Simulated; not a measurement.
# Sr2V2O6, r2SCAN: a self-consistent calculation at fixed positions

Program: an electronic-structure code (development build), plane waves with its own PAW datasets. The cell matches entry 1512119 of the Crystallography Open Database, at 1.044 times its volume per atom.

## Input

Lengths are in Å, energies in eV and positions fractional. Keys for the starting density, mixing and convergence are left out.

```yaml
crystal:
  lattice:
    - [3.89588724, 3.89588724, 0.0]
    - [3.89588724, -3.89588724, 0.0]
    - [0.0, 0.0, 3.89588724]
  atoms:
    - { symbol: Sr, position: [0.0, 0.5, 0.5] }
    - { symbol: Sr, position: [0.5, 0.0, 0.5] }
    - { symbol: V, position: [0.0, 0.0, 0.0], spin: 2.0 }
    - { symbol: V, position: [0.5, 0.5, 0.0], spin: 2.0 }
    - { symbol: O, position: [0.25, 0.25, 0.0] }
    - { symbol: O, position: [0.75, 0.75, 0.0] }
    - { symbol: O, position: [0.25, 0.75, 0.0] }
    - { symbol: O, position: [0.75, 0.25, 0.0] }
    - { symbol: O, position: [0.0, 0.0, 0.5] }
    - { symbol: O, position: [0.5, 0.5, 0.5] }
kpoints:
  mp_grid: { grid: [3, 3, 5], shift: [0.0, 0.0, 0.0] }
magnetization:
  spin_polarized: true
scf:
  occupations: { method: fermi_dirac }
hamiltonian:
  pseudopotentials: { kind: paw }
  xc: r2scan
basis:
  ecutwfc: 500
```

## Result

- Free energy: -16370.5869 eV per cell, -1637.0587 eV per atom (its zero depends on the PAW datasets)
- Energy extrapolated to zero smearing: -16370.5423 eV per cell
- Valence electrons: 82
- k-points at the start of the run: 9
- Spin: collinear
- Total spin moment of the cell: about 2.0 μB

Electrons near each atom are the smooth valence density's integral over a sphere (radii in Å: Sr 1.40, V 1.40, O 0.95). The spheres may overlap, only waves up to 11 Å⁻¹ are summed, and the values aren't ionic charges. The spin moments are the program's own, from other spheres that don't overlap.

| Atom | Electrons | Spin moment, μB |
|---|---|---|
| Sr 1 | 8.04 | 0.00 |
| Sr 2 | 8.04 | 0.00 |
| V 3 | 13.19 | 0.84 |
| V 4 | 13.19 | 0.84 |
| O 5 | 5.75 | -0.03 |
| O 6 | 5.75 | -0.03 |
| O 7 | 5.75 | -0.03 |
| O 8 | 5.75 | -0.03 |
| O 9 | 5.75 | -0.03 |
| O 10 | 5.75 | -0.03 |

Long-wave Fourier components of the smooth valence density, as its integral over the cell times exp(-iG·r), in electrons:

| h k l | d, Å | Re | Im |
|---|---|---|---|
| 0 0 1 | 3.896 | 17.3 | 0.00 |
| 1 1 0 | 3.896 | 17.3 | 0.00 |
| 1 -1 0 | 3.896 | 17.3 | 0.00 |
| 0 2 0 | 2.755 | 15.1 | 0.00 |
| 1 1 1 | 2.755 | 15.1 | 0.00 |
| 1 1 -1 | 2.755 | 15.1 | 0.00 |
| 1 -1 1 | 2.755 | 15.1 | 0.00 |
| 1 -1 -1 | 2.755 | 15.1 | 0.00 |
| 2 0 0 | 2.755 | 15.1 | 0.00 |
| 0 2 1 | 2.249 | -14.4 | 0.00 |
| 0 2 -1 | 2.249 | -14.4 | 0.00 |
| 2 0 1 | 2.249 | -14.4 | 0.00 |
| 2 0 -1 | 2.249 | -14.4 | 0.00 |
| 0 0 2 | 1.948 | 32.7 | 0.00 |

This state isn't known to be the ground state.
